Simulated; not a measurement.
# S2Ir3Cs, a composed functional: a self-consistent calculation at fixed positions

Program: an electronic-structure code (development build), plane waves with its own PAW datasets. The cell is a known structure type with other elements put in, at an estimated volume. It was generated, and needn't be a real material.

## Input

Lengths are in Å, energies in eV and positions fractional. Keys for the starting density, mixing and convergence are left out.

```yaml
crystal:
  lattice:
    - [6.06454138, 0.0, 0.0]
    - [-3.03227069, 5.25204723, 0.0]
    - [0.0, 0.0, 4.97543134]
  atoms:
    - { symbol: S, position: [0.6667, 0.3333, 0.293] }
    - { symbol: S, position: [0.3333, 0.6667, 0.707] }
    - { symbol: Ir, position: [0.5, 0.0, 0.0] }
    - { symbol: Ir, position: [0.0, 0.5, 0.0] }
    - { symbol: Ir, position: [0.5, 0.5, 0.0] }
    - { symbol: Cs, position: [0.0, 0.0, 0.5] }
kpoints:
  mp_grid: { grid: [4, 4, 4], shift: [0.0, 0.0, 0.0] }
magnetization:
  spin_polarized: false
scf:
  occupations: { method: fermi_dirac, width: 0.0234 }
  lower_state_search: "off"
hamiltonian:
  pseudopotentials: { kind: paw }
  xc:
    exchange: { pbe: { weight: 1.0, kappa: 0.878, mu: 0.1831 } }
    correlation: pbe
basis:
  ecutwfc: 420
```

## Result

- Free energy: -43066.4176 eV per cell, -7177.7363 eV per atom (its zero depends on the PAW datasets)
- Energy extrapolated to zero smearing: -43066.4081 eV per cell
- Valence electrons: 72
- k-points at the start of the run: 24
- Spin: not polarised

Electrons near each atom are the smooth valence density's integral over a sphere (radii in Å: S 1.32, Ir 1.40, Cs 1.40). The spheres may overlap, only waves up to 11 Å⁻¹ are summed, and the values aren't ionic charges.

| Atom | Electrons |
|---|---|
| S 1 | 5.66 |
| S 2 | 5.66 |
| Ir 3 | 15.84 |
| Ir 4 | 15.84 |
| Ir 5 | 15.84 |
| Cs 6 | 6.69 |

Long-wave Fourier components of the smooth valence density, as its integral over the cell times exp(-iG·r), in electrons:

| h k l | d, Å | Re | Im |
|---|---|---|---|
| 1 0 0 | 5.252 | -12.5 | 0.00 |
| 0 1 0 | 5.252 | -12.5 | 0.00 |
| 1 -1 0 | 5.252 | -12.5 | 0.00 |
| 0 0 1 | 4.975 | 33.2 | 0.00 |
| 0 1 1 | 3.612 | -20.2 | 0.00 |
| 0 1 -1 | 3.612 | -9.24 | 0.00 |
| 1 0 1 | 3.612 | -9.24 | 0.00 |
| 1 0 -1 | 3.612 | -20.2 | 0.00 |
| 1 -1 1 | 3.612 | -20.2 | 0.00 |
| 1 -1 -1 | 3.612 | -9.24 | 0.00 |
| 1 1 0 | 3.032 | -1.93 | 0.00 |
| 1 -2 0 | 3.032 | -1.93 | 0.00 |
| 2 -1 0 | 3.032 | -1.93 | 0.00 |
| 2 0 0 | 2.626 | 26.0 | 0.00 |

This state isn't known to be the ground state.
